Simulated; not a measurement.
# Ba2Ti2O6, r2SCAN: a self-consistent calculation at fixed positions

Program: an electronic-structure code (development build), plane waves with its own PAW datasets. The cell matches entry 9014668 of the Crystallography Open Database, at 1.038 times its volume per atom.

## Input

Lengths are in Å, energies in eV and positions fractional. Keys for the starting density, mixing and convergence are left out.

```yaml
crystal:
  lattice:
    - [8.09789394, 0.0, 0.0]
    - [0.0, 4.04894697, 0.0]
    - [0.0, 0.0, 4.07264042]
  atoms:
    - { symbol: Ba, position: [0.0, 0.0, 0.0] }
    - { symbol: Ba, position: [0.5, 0.0, 0.0] }
    - { symbol: Ti, position: [0.25, 0.5, 0.5021] }
    - { symbol: Ti, position: [0.75, 0.5, 0.5021] }
    - { symbol: O, position: [0.25, 0.5, 0.9847] }
    - { symbol: O, position: [0.75, 0.5, 0.9847] }
    - { symbol: O, position: [0.25, 0.0, 0.513] }
    - { symbol: O, position: [0.75, 0.0, 0.513] }
    - { symbol: O, position: [0.0, 0.5, 0.513] }
    - { symbol: O, position: [0.5, 0.5, 0.513] }
kpoints:
  mp_grid: { grid: [3, 5, 5], shift: [0.0, 0.5, 0.0] }
magnetization:
  spin_polarized: false
scf:
  occupations: { method: fermi_dirac, width: 0.0437 }
hamiltonian:
  pseudopotentials: { kind: paw }
  xc: r2scan
basis:
  ecutwfc: 500
```

## Result

- Free energy: -20367.3443 eV per cell, -2036.7344 eV per atom (its zero depends on the PAW datasets)
- Energy extrapolated to zero smearing: -20367.3443 eV per cell
- Valence electrons: 80
- k-points at the start of the run: 18
- Spin: not polarised

Electrons near each atom are the smooth valence density's integral over a sphere (radii in Å: Ba 1.40, Ti 1.40, O 0.95). The spheres may overlap, only waves up to 11 Å⁻¹ are summed, and the values aren't ionic charges.

| Atom | Electrons |
|---|---|
| Ba 1 | 7.41 |
| Ba 2 | 7.41 |
| Ti 3 | 11.44 |
| Ti 4 | 11.44 |
| O 5 | 5.71 |
| O 6 | 5.71 |
| O 7 | 5.71 |
| O 8 | 5.71 |
| O 9 | 5.71 |
| O 10 | 5.71 |

Long-wave Fourier components of the smooth valence density, as its integral over the cell times exp(-iG·r), in electrons:

| h k l | d, Å | Re | Im |
|---|---|---|---|
| 0 0 1 | 4.073 | -17.0 | 2.98 |
| 0 1 0 | 4.049 | -17.0 | 0.00 |
| 2 0 0 | 4.049 | -17.0 | 0.00 |
| 0 1 1 | 2.871 | 11.2 | -1.06 |
| 0 1 -1 | 2.871 | 11.2 | 1.06 |
| 2 0 1 | 2.871 | 11.2 | -1.06 |
| 2 0 -1 | 2.871 | 11.2 | 1.06 |
| 2 1 0 | 2.863 | 11.1 | 0.00 |
| 2 -1 0 | 2.863 | 11.1 | 0.00 |
| 2 1 1 | 2.342 | 14.4 | -0.33 |
| 2 1 -1 | 2.342 | 14.4 | 0.33 |
| 2 -1 1 | 2.342 | 14.4 | -0.33 |
| 2 -1 -1 | 2.342 | 14.4 | 0.33 |
| 0 0 2 | 2.036 | 30.2 | -1.08 |

This state isn't known to be the ground state.
